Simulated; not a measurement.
# N4Tl4Ca2, PBE: a self-consistent calculation at fixed positions

Program: an electronic-structure code (development build), plane waves with its own PAW datasets. The cell is a known structure type with other elements put in, at an estimated volume. It was generated, and needn't be a real material.

## Input

Lengths are in Å, energies in eV and positions fractional. Keys for the starting density, mixing and convergence are left out.

```yaml
crystal:
  lattice:
    - [-3.351031, 3.351031, 4.145301]
    - [3.351031, -3.351031, 4.145301]
    - [3.351031, 3.351031, -4.145301]
  atoms:
    - { symbol: "N", position: [0.3312, 0.8312, 0.1624] }
    - { symbol: "N", position: [0.8312, 0.6688, 0.5] }
    - { symbol: "N", position: [0.6688, 0.1688, 0.8376] }
    - { symbol: "N", position: [0.1688, 0.3312, 0.5] }
    - { symbol: Tl, position: [0.8794, 0.3794, 0.2588] }
    - { symbol: Tl, position: [0.3794, 0.1206, 0.5] }
    - { symbol: Tl, position: [0.1206, 0.6206, 0.7412] }
    - { symbol: Tl, position: [0.6206, 0.8794, 0.5] }
    - { symbol: Ca, position: [0.25, 0.25, 0.0] }
    - { symbol: Ca, position: [0.75, 0.75, 0.0] }
kpoints:
  mp_grid: { grid: [4, 4, 4], shift: [0.0, 0.0, 0.0] }
magnetization:
  spin_polarized: false
scf:
  occupations: { method: fermi_dirac }
  lower_state_search: "off"
hamiltonian:
  pseudopotentials: { kind: paw }
  xc: pbe
basis:
  ecutwfc: 420
```

## Result

- Free energy: -50924.8567 eV per cell, -5092.4857 eV per atom (its zero depends on the PAW datasets)
- Energy extrapolated to zero smearing: -50924.7787 eV per cell
- Valence electrons: 92
- k-points at the start of the run: 13
- Spin: not polarised

Electrons near each atom are the smooth valence density's integral over a sphere (radii in Å: N 1.02, Tl 1.40, Ca 1.40). The spheres may overlap, only waves up to 11 Å⁻¹ are summed, and the values aren't ionic charges.

| Atom | Electrons |
|---|---|
| N 1 | 5.07 |
| N 2 | 5.07 |
| N 3 | 5.07 |
| N 4 | 5.07 |
| Tl 5 | 12.31 |
| Tl 6 | 12.31 |
| Tl 7 | 12.31 |
| Tl 8 | 12.31 |
| Ca 9 | 8.36 |
| Ca 10 | 8.36 |

Long-wave Fourier components of the smooth valence density, as its integral over the cell times exp(-iG·r), in electrons:

| h k l | d, Å | Re | Im |
|---|---|---|---|
| 0 0 1 | 4.739 | -9.96 | 0.00 |
| 1 -1 0 | 4.739 | -9.96 | 0.00 |
| 1 1 -1 | 4.145 | 39.0 | 0.00 |
| 1 -1 1 | 3.351 | 5.81 | 0.00 |
| 1 -1 -1 | 3.351 | 5.81 | 0.00 |
| 0 2 -1 | 3.120 | -30.0 | 0.00 |
| 1 1 0 | 3.120 | -30.0 | 0.00 |
| 1 1 -2 | 3.120 | -30.0 | 0.00 |
| 2 0 -1 | 3.120 | -30.0 | 0.00 |
| 0 1 1 | 2.819 | -7.80 | 0.00 |
| 0 1 -2 | 2.819 | 7.80 | 0.00 |
| 1 0 1 | 2.819 | 7.80 | 0.00 |
| 1 0 -2 | 2.819 | -7.80 | 0.00 |
| 1 -2 0 | 2.819 | 7.80 | 0.00 |

This state isn't known to be the ground state.
